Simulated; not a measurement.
# Ho4N4, PBE: a self-consistent calculation at fixed positions

Program: an electronic-structure code (development build), plane waves with its own PAW datasets. The cell is strained, with displaced atoms. It was generated, and needn't be a real material.

## Input

Lengths are in Å, energies in eV and positions fractional. Keys for the starting density, mixing and convergence are left out.

```yaml
crystal:
  lattice:
    - [-4.951366, -0.093095, -0.040048]
    - [0.040048, -0.004621, 4.993664]
    - [2.588802, 5.018908, 2.512235]
  atoms:
    - { symbol: Ho, position: [0.012506, 0.986605, 0.010778] }
    - { symbol: Ho, position: [0.482924, 0.517367, 0.993601] }
    - { symbol: Ho, position: [0.768514, 0.747173, 0.510286] }
    - { symbol: Ho, position: [0.255413, 0.281567, 0.488763] }
    - { symbol: "N", position: [0.742224, 0.238284, 0.504946] }
    - { symbol: "N", position: [0.261129, 0.740177, 0.498824] }
    - { symbol: "N", position: [0.986198, 0.51014, 0.001802] }
    - { symbol: "N", position: [0.492342, 0.992549, 0.001685] }
kpoints:
  mp_grid: { grid: [4, 4, 4], shift: [0.5, 0.5, 0.0] }
magnetization:
  spin_polarized: false
scf:
  occupations: { method: fermi_dirac }
  lower_state_search: "off"
hamiltonian:
  pseudopotentials: { kind: paw }
  xc: pbe
basis:
  ecutwfc: 420
```

## Result

- Free energy: -46814.0415 eV per cell, -5851.7552 eV per atom (its zero depends on the PAW datasets)
- Energy extrapolated to zero smearing: -46812.8427 eV per cell
- Valence electrons: 104
- k-points at the start of the run: 32
- Spin: not polarised

Electrons near each atom are the smooth valence density's integral over a sphere (radii in Å: Ho 1.40, N 1.02). The spheres may overlap, only waves up to 11 Å⁻¹ are summed, and the values aren't ionic charges.

| Atom | Electrons |
|---|---|
| Ho 1 | 19.01 |
| Ho 2 | 19.00 |
| Ho 3 | 19.00 |
| Ho 4 | 19.03 |
| N 5 | 4.71 |
| N 6 | 4.76 |
| N 7 | 4.75 |
| N 8 | 4.71 |

Long-wave Fourier components of the smooth valence density, as its integral over the cell times exp(-iG·r), in electrons:

| h k l | d, Å | Re | Im |
|---|---|---|---|
| 0 0 1 | 4.972 | 0.03 | -0.58 |
| 1 0 -1 | 4.498 | 1.61 | -1.20 |
| 0 1 0 | 4.466 | -3.50 | 4.06 |
| 0 1 1 | 4.458 | 1.52 | 1.82 |
| 1 0 0 | 4.365 | 0.87 | -3.01 |
| 1 -1 -1 | 3.543 | -0.18 | -0.38 |
| 1 1 0 | 3.487 | 0.46 | 4.95 |
| 1 -1 -2 | 2.921 | 39.5 | 1.39 |
| 1 1 -1 | 2.893 | 38.8 | -4.93 |
| 1 -1 0 | 2.852 | 38.3 | 1.10 |
| 1 1 1 | 2.818 | 38.4 | -5.13 |
| 1 0 -2 | 2.803 | -3.08 | 0.69 |
| 0 1 -1 | 2.764 | 4.27 | 3.76 |
| 0 1 2 | 2.759 | 0.46 | 0.02 |

This state isn't known to be the ground state.
